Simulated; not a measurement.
# Ru4Er6, PBE: a self-consistent calculation at fixed positions

Program: an electronic-structure code (development build), plane waves with its own PAW datasets. The cell is disordered. It was generated, and needn't be a real material.

## Input

Lengths are in Å, energies in eV and positions fractional. Keys for the starting density, mixing and convergence are left out.

```yaml
crystal:
  lattice:
    - [5.997565, -0.127007, -0.778719]
    - [0.032395, 6.970486, -0.87623]
    - [-0.600266, -0.818343, 5.938928]
  atoms:
    - { symbol: Ru, position: [0.037139, 0.651172, 0.098593] }
    - { symbol: Ru, position: [0.209214, 0.326649, 0.572428] }
    - { symbol: Ru, position: [0.495541, 0.017559, 0.999446] }
    - { symbol: Ru, position: [0.27443, 0.339276, 0.033785] }
    - { symbol: Er, position: [0.981414, 0.06501, 0.129155] }
    - { symbol: Er, position: [0.800018, 0.222614, 0.688193] }
    - { symbol: Er, position: [0.107193, 0.777053, 0.694887] }
    - { symbol: Er, position: [0.67769, 0.523864, 0.371771] }
    - { symbol: Er, position: [0.564479, 0.604433, 0.875796] }
    - { symbol: Er, position: [0.412735, 0.906271, 0.400443] }
kpoints:
  mp_grid: { grid: [3, 3, 3], shift: [0.0, 0.5, 0.5] }
magnetization:
  spin_polarized: false
scf:
  occupations: { method: fermi_dirac }
  lower_state_search: "off"
hamiltonian:
  pseudopotentials: { kind: paw }
  xc: pbe
basis:
  ecutwfc: 420
```

## Result

- Free energy: -96028.2640 eV per cell, -9602.8264 eV per atom (its zero depends on the PAW datasets)
- Energy extrapolated to zero smearing: -96026.6700 eV per cell
- Valence electrons: 196
- k-points at the start of the run: 14
- Spin: not polarised

Electrons near each atom are the smooth valence density's integral over a sphere (radii in Å: Ru 1.40, Er 1.40). The spheres may overlap, only waves up to 11 Å⁻¹ are summed, and the values aren't ionic charges.

| Atom | Electrons |
|---|---|
| Ru 1 | 15.00 |
| Ru 2 | 14.93 |
| Ru 3 | 15.01 |
| Ru 4 | 15.01 |
| Er 5 | 20.17 |
| Er 6 | 20.08 |
| Er 7 | 20.12 |
| Er 8 | 20.10 |
| Er 9 | 20.20 |
| Er 10 | 20.13 |

Long-wave Fourier components of the smooth valence density, as its integral over the cell times exp(-iG·r), in electrons:

| h k l | d, Å | Re | Im |
|---|---|---|---|
| 0 1 0 | 6.774 | -2.25 | 3.47 |
| 1 0 0 | 5.886 | -1.41 | -7.51 |
| 0 0 1 | 5.664 | 10.5 | 5.45 |
| 0 1 -1 | 5.053 | 1.26 | 9.75 |
| 1 0 -1 | 4.653 | 5.56 | -6.69 |
| 1 -1 0 | 4.585 | -0.50 | -4.43 |
| 1 1 0 | 4.314 | 15.0 | -20.3 |
| 1 1 -1 | 4.179 | 10.1 | 0.86 |
| 0 1 1 | 3.870 | 7.25 | -8.19 |
| 1 0 1 | 3.679 | 2.45 | -0.43 |
| 1 -1 -1 | 3.564 | 26.5 | 19.5 |
| 1 -1 1 | 3.563 | 13.6 | -1.47 |
| 0 2 0 | 3.387 | 2.38 | -10.7 |
| 0 2 -1 | 3.320 | 14.2 | 10.4 |

This state isn't known to be the ground state.
